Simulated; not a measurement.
# Fe2TiGa, a composed functional: a self-consistent calculation at fixed positions

Program: an electronic-structure code (development build), plane waves with its own PAW datasets. The cell is a known structure type with other elements put in, then strained and with its atoms displaced. It was generated, and needn't be a real material.

## Input

Lengths are in Å, energies in eV and positions fractional. Keys for the starting density, mixing and convergence are left out.

```yaml
crystal:
  lattice:
    - [-0.027282, 3.211485, 3.167914]
    - [2.89414, 0.080364, 3.060267]
    - [2.938504, 3.148203, 0.036]
  atoms:
    - { symbol: Fe, position: [0.284592, 0.248335, 0.253574], spin: 4.0 }
    - { symbol: Fe, position: [0.794112, 0.706018, 0.736728], spin: 4.0 }
    - { symbol: Ti, position: [0.956569, 0.001546, 0.980459], spin: 1.0 }
    - { symbol: Ga, position: [0.45244, 0.551884, 0.46734] }
kpoints:
  mp_grid: { grid: [5, 5, 5], shift: [0, 0, 0] }
magnetization:
  spin_polarized: true
scf:
  occupations: { method: fermi_dirac, width: 0.0152 }
hamiltonian:
  pseudopotentials: { kind: paw }
  xc: { exchange: pbe, correlation: pbe, exx: { coeff: 0.145 } }
basis:
  ecutwfc: 420
```

## Result

- Free energy: -15241.8507 eV per cell, -3810.4627 eV per atom (its zero depends on the PAW datasets)
- Energy extrapolated to zero smearing: -15241.8506 eV per cell
- Valence electrons: 57
- k-points at the start of the run: 63
- Spin: collinear
- Total spin moment of the cell: about 3.3 μB

Electrons near each atom are the smooth valence density's integral over a sphere (radii in Å: Fe 1.40, Ti 1.40, Ga 1.40). The spheres may overlap, only waves up to 11 Å⁻¹ are summed, and the values aren't ionic charges. The spin moments are the program's own, from other spheres that don't overlap.

| Atom | Electrons | Spin moment, μB |
|---|---|---|
| Fe 1 | 15.75 | 2.56 |
| Fe 2 | 15.71 | 2.55 |
| Ti 3 | 11.13 | -1.06 |
| Ga 4 | 12.38 | -0.04 |

Long-wave Fourier components of the smooth valence density, as the integral over the cell of the density times exp(-iG·r), in electrons:

| h k l | d, Å | Re | Im |
|---|---|---|---|
| 1 0 0 | 3.596 | -0.77 | -0.85 |
| 1 1 1 | 3.552 | 1.78 | 1.10 |
| 0 0 1 | 3.506 | -2.85 | -1.04 |
| 0 1 0 | 3.436 | -4.44 | 2.57 |
| 1 0 1 | 3.137 | -7.77 | 12.6 |
| 1 1 0 | 3.093 | -6.56 | 4.13 |
| 0 1 1 | 2.929 | -5.81 | -4.13 |
| 2 1 1 | 2.255 | 28.7 | 0.99 |
| 0 1 -1 | 2.153 | 29.2 | -2.38 |
| 1 0 -1 | 2.153 | 29.6 | -3.44 |
| 1 1 2 | 2.148 | 28.9 | 4.51 |
| 1 -1 0 | 2.134 | 27.0 | -0.98 |
| 1 2 1 | 2.102 | 28.5 | 1.98 |
| 2 0 1 | 1.902 | -1.21 | -2.00 |

This state isn't known to be the ground state.
